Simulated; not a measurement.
# Te2I2Bi2, a composed functional: a self-consistent calculation at fixed positions

Program: an electronic-structure code (development build), plane waves with its own PAW datasets. The cell is strained, with displaced atoms. It was generated, and needn't be a real material.

## Input

Lengths are in Å, energies in eV and positions fractional. Keys for the starting density, mixing and convergence are left out.

```yaml
crystal:
  lattice:
    - [6.662703, 3.874481, 0.029389]
    - [-2.224568, 3.880833, 0.0042]
    - [4.463443, 0.015886, 7.049873]
  atoms:
    - { symbol: Te, position: [0.088465, 0.213632, 0.442915] }
    - { symbol: Te, position: [0.591531, 0.752674, 0.430149] }
    - { symbol: I, position: [0.296396, 0.343997, 0.74048] }
    - { symbol: I, position: [0.79082, 0.940654, 0.702906] }
    - { symbol: Bi, position: [0.036713, 0.031675, 0.975429] }
    - { symbol: Bi, position: [0.484442, 0.543345, 0.037525] }
kpoints:
  mp_grid: { grid: [2, 3, 2], shift: [0, 0, 0] }
magnetization:
  spin_polarized: false
scf:
  occupations: { method: gaussian, width: 0.0492 }
hamiltonian:
  pseudopotentials: { kind: paw }
  xc:
    exchange: pbe
    correlation: pbe
    exx: { coeff: 0.221, omega: 0.152 }
basis:
  ecutwfc: 420
```

## Result

The hybrid ran on the mesh above. Its free energy and density were then corrected to a 3×4×3 mesh, by adding the change that a PBE run showed between the two meshes.

- Free energy: -53797.5933 eV per cell, -8966.2656 eV per atom (its zero depends on the PAW datasets)
- Valence electrons: 96
- k-points at the start of the run: 8
- Spin: not polarised

Electrons near each atom are the smooth valence density's integral over a sphere (radii in Å: Te 1.40, I 1.40, Bi 1.40). The spheres may overlap, only waves up to 11 Å⁻¹ are summed, and the values aren't ionic charges.

| Atom | Electrons |
|---|---|
| Te 1 | 13.94 |
| Te 2 | 13.93 |
| I 3 | 15.02 |
| I 4 | 14.98 |
| Bi 5 | 12.66 |
| Bi 6 | 12.55 |

Long-wave Fourier components of the smooth valence density, as its integral over the cell times exp(-iG·r), in electrons:

| h k l | d, Å | Re | Im |
|---|---|---|---|
| 0 0 1 | 7.037 | -6.28 | 17.4 |
| 1 0 1 | 6.782 | -0.15 | -2.41 |
| 1 0 0 | 6.738 | -0.68 | -3.78 |
| 0 1 0 | 4.265 | 7.87 | -4.86 |
| 0 1 -1 | 4.261 | -13.4 | -7.10 |
| 1 0 2 | 4.021 | 7.08 | 3.31 |
| 1 0 -1 | 3.994 | -2.23 | -9.93 |
| 1 1 0 | 3.879 | -0.42 | -4.57 |
| 1 -1 1 | 3.858 | -2.19 | -3.69 |
| 2 0 1 | 3.853 | -6.27 | -10.5 |
| 0 0 2 | 3.519 | 10.8 | 6.29 |
| 1 1 1 | 3.405 | -0.47 | 2.68 |
| 2 0 2 | 3.391 | 57.5 | -14.5 |
| 1 1 -1 | 3.389 | 51.3 | 13.6 |

This state isn't known to be the ground state.
